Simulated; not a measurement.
# Ta4Hf2, PBEsol: a self-consistent calculation at fixed positions

Program: an electronic-structure code (development build), plane waves with its own PAW datasets. The cell is a known structure type with other elements put in, at an estimated volume. It was generated, and needn't be a real material.

## Input

Lengths are in Å, energies in eV and positions fractional. Keys for the starting density, mixing and convergence are left out.

```yaml
crystal:
  lattice:
    - [0.0, 3.828893, 3.828893]
    - [3.828893, 0.0, 3.828893]
    - [3.828893, 3.828893, 0.0]
  atoms:
    - { symbol: Ta, position: [0.625, 0.625, 0.625] }
    - { symbol: Ta, position: [0.125, 0.625, 0.625] }
    - { symbol: Ta, position: [0.625, 0.625, 0.125] }
    - { symbol: Ta, position: [0.625, 0.125, 0.625] }
    - { symbol: Hf, position: [0.0, 0.0, 0.0] }
    - { symbol: Hf, position: [0.25, 0.25, 0.25] }
kpoints:
  mp_grid: { grid: [4, 4, 4], shift: [0.0, 0.0, 0.0] }
magnetization:
  spin_polarized: false
scf:
  occupations: { method: methfessel_paxton, width: 0.0184 }
  lower_state_search: "off"
hamiltonian:
  pseudopotentials: { kind: paw }
  xc: pbesol
basis:
  ecutwfc: 420
```

## Result

- Free energy: -70421.3821 eV per cell, -11736.8970 eV per atom (its zero depends on the PAW datasets)
- Energy extrapolated to zero smearing: -70421.3822 eV per cell
- Valence electrons: 104
- k-points at the start of the run: 8
- Spin: not polarised

Electrons near each atom are the smooth valence density's integral over a sphere (radii in Å: Ta 1.40, Hf 1.40). The spheres may overlap, only waves up to 11 Å⁻¹ are summed, and the values aren't ionic charges.

| Atom | Electrons |
|---|---|
| Ta 1 | 11.63 |
| Ta 2 | 11.63 |
| Ta 3 | 11.63 |
| Ta 4 | 11.63 |
| Hf 5 | 23.96 |
| Hf 6 | 23.96 |

Long-wave Fourier components of the smooth valence density, as its integral over the cell times exp(-iG·r), in electrons:

| h k l | d, Å | Re | Im |
|---|---|---|---|
| 0 0 1 | 4.421 | 7.99 | -7.99 |
| 0 1 0 | 4.421 | 7.99 | -7.99 |
| 1 0 0 | 4.421 | 7.99 | -7.99 |
| 1 1 1 | 4.421 | 7.99 | 7.99 |
| 0 1 -1 | 2.707 | 32.3 | 0.00 |
| 1 0 -1 | 2.707 | 32.3 | 0.00 |
| 1 1 2 | 2.707 | 32.3 | 0.00 |
| 1 2 1 | 2.707 | 32.3 | 0.00 |
| 1 -1 0 | 2.707 | 32.3 | 0.00 |
| 2 1 1 | 2.707 | 32.3 | 0.00 |
| 0 1 2 | 2.309 | 20.5 | 20.5 |
| 0 2 1 | 2.309 | 20.5 | 20.5 |
| 1 0 2 | 2.309 | 20.5 | 20.5 |
| 1 1 -1 | 2.309 | 20.5 | -20.5 |

This state isn't known to be the ground state.
